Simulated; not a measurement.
# C2N4, PBE: a self-consistent calculation at fixed positions

Program: an electronic-structure code (development build), plane waves with its own PAW datasets. The cell is a known structure type with other elements put in, then strained and with its atoms displaced. It was generated, and needn't be a real material.

## Input

Lengths are in Å, energies in eV and positions fractional. Keys for the starting density, mixing and convergence are left out.

```yaml
crystal:
  lattice:
    - [0.000722, 3.220962, 0.000319]
    - [3.162753, -1.609773, -0.000462]
    - [-0.255161, 1.60989, -5.382175]
  atoms:
    - { symbol: C, position: [0.128786, 0.753548, 0.750856] }
    - { symbol: C, position: [0.869632, 0.257436, 0.260481] }
    - { symbol: "N", position: [0.512934, 0.295881, 0.984584] }
    - { symbol: "N", position: [0.183843, 0.202292, 0.524472] }
    - { symbol: "N", position: [0.496194, 0.692475, 0.017025] }
    - { symbol: "N", position: [0.801996, 0.791726, 0.485339] }
kpoints:
  mp_grid: { grid: [6, 6, 4], shift: [0.0, 0.0, 0.0] }
magnetization:
  spin_polarized: false
scf:
  occupations: { method: fermi_dirac }
  lower_state_search: "off"
hamiltonian:
  pseudopotentials: { kind: paw }
  xc: pbe
basis:
  ecutwfc: 420
```

## Result

- Free energy: -2017.7535 eV per cell, -336.2923 eV per atom (its zero depends on the PAW datasets)
- Energy extrapolated to zero smearing: -2017.7071 eV per cell
- Valence electrons: 28
- k-points at the start of the run: 76
- Spin: not polarised

Electrons near each atom are the smooth valence density's integral over a sphere (radii in Å: C 1.06, N 1.02). The spheres may overlap, only waves up to 11 Å⁻¹ are summed, and the values aren't ionic charges.

| Atom | Electrons |
|---|---|
| C 1 | 3.04 |
| C 2 | 3.03 |
| N 3 | 4.76 |
| N 4 | 4.71 |
| N 5 | 4.77 |
| N 6 | 4.71 |

Long-wave Fourier components of the smooth valence density, as its integral over the cell times exp(-iG·r), in electrons:

| h k l | d, Å | Re | Im |
|---|---|---|---|
| 0 0 1 | 5.382 | -0.17 | 0.23 |
| 0 1 0 | 3.160 | -0.32 | -0.04 |
| 1 0 0 | 2.788 | -1.32 | 0.27 |
| 1 -1 1 | 2.787 | -1.27 | -0.11 |
| 0 1 -1 | 2.783 | -0.91 | -0.21 |
| 1 0 1 | 2.759 | -4.63 | 0.11 |
| 1 -1 0 | 2.758 | 4.64 | -0.04 |
| 0 0 2 | 2.691 | 7.64 | -0.15 |
| 0 1 1 | 2.670 | -5.45 | 0.21 |
| 1 0 -1 | 2.265 | -8.88 | -0.13 |
| 1 -1 2 | 2.264 | 8.62 | -0.38 |
| 1 0 2 | 2.218 | -5.89 | 0.30 |
| 1 -1 -1 | 2.218 | -5.47 | -0.42 |
| 0 1 -2 | 2.098 | -0.12 | 0.06 |

This state isn't known to be the ground state.
